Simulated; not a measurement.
# LaCo2B2, a composed functional: a self-consistent calculation at fixed positions

Program: an electronic-structure code (development build), plane waves with its own PAW datasets. The cell is strained, with displaced atoms. It was generated, and needn't be a real material.

## Input

Lengths are in Å, energies in eV and positions fractional. Keys for the starting density, mixing and convergence are left out.

```yaml
crystal:
  lattice:
    - [0.050769, 3.575018, -0.03353]
    - [3.517266, 0.050769, 0.019571]
    - [1.756372, 1.860256, -5.100091]
  atoms:
    - { symbol: La, position: [0.993957, 0.989881, 0.009616] }
    - { symbol: Co, position: [0.750098, 0.233839, 0.502219] }
    - { symbol: Co, position: [0.252237, 0.757918, 0.497785] }
    - { symbol: B, position: [0.38048, 0.388453, 0.237953] }
    - { symbol: B, position: [0.63893, 0.635668, 0.739321] }
kpoints:
  mp_grid: { grid: [5, 5, 4], shift: [0.0, 0.0, 0.5] }
magnetization:
  spin_polarized: false
scf:
  occupations: { method: fermi_dirac }
  lower_state_search: "off"
hamiltonian:
  pseudopotentials: { kind: paw }
  xc: { exchange: { rpbe: 0.41, b88: 0.59 }, correlation: pbesol }
basis:
  ecutwfc: 420
```

## Result

- Free energy: -16869.8357 eV per cell, -3373.9671 eV per atom (its zero depends on the PAW datasets)
- Energy extrapolated to zero smearing: -16869.7781 eV per cell
- Valence electrons: 51
- k-points at the start of the run: 50
- Spin: not polarised

Electrons near each atom are the smooth valence density's integral over a sphere (radii in Å: La 1.40, Co 1.39, B 1.15). The spheres may overlap, only waves up to 11 Å⁻¹ are summed, and the values aren't ionic charges.

| Atom | Electrons |
|---|---|
| La 1 | 8.44 |
| Co 2 | 17.08 |
| Co 3 | 17.07 |
| B 4 | 2.76 |
| B 5 | 2.79 |

Long-wave Fourier components of the smooth valence density, as its integral over the cell times exp(-iG·r), in electrons:

| h k l | d, Å | Re | Im |
|---|---|---|---|
| 0 0 1 | 5.092 | -22.9 | -0.46 |
| 1 0 1 | 3.392 | 2.31 | -0.13 |
| 1 0 0 | 3.352 | 2.42 | 0.32 |
| 0 1 0 | 3.335 | 4.51 | 0.54 |
| 0 1 1 | 3.312 | 0.86 | -0.01 |
| 0 0 2 | 2.546 | 23.6 | -0.67 |
| 1 1 1 | 2.543 | -17.9 | -0.46 |
| 1 0 2 | 2.485 | 4.51 | -0.11 |
| 1 -1 0 | 2.471 | -17.8 | 0.71 |
| 0 1 -1 | 2.456 | 1.90 | 0.07 |
| 1 0 -1 | 2.438 | 4.36 | 0.07 |
| 0 1 2 | 2.428 | 4.91 | -0.02 |
| 1 1 2 | 2.280 | 23.4 | 0.36 |
| 1 1 0 | 2.270 | 23.2 | 0.61 |

This state isn't known to be the ground state.
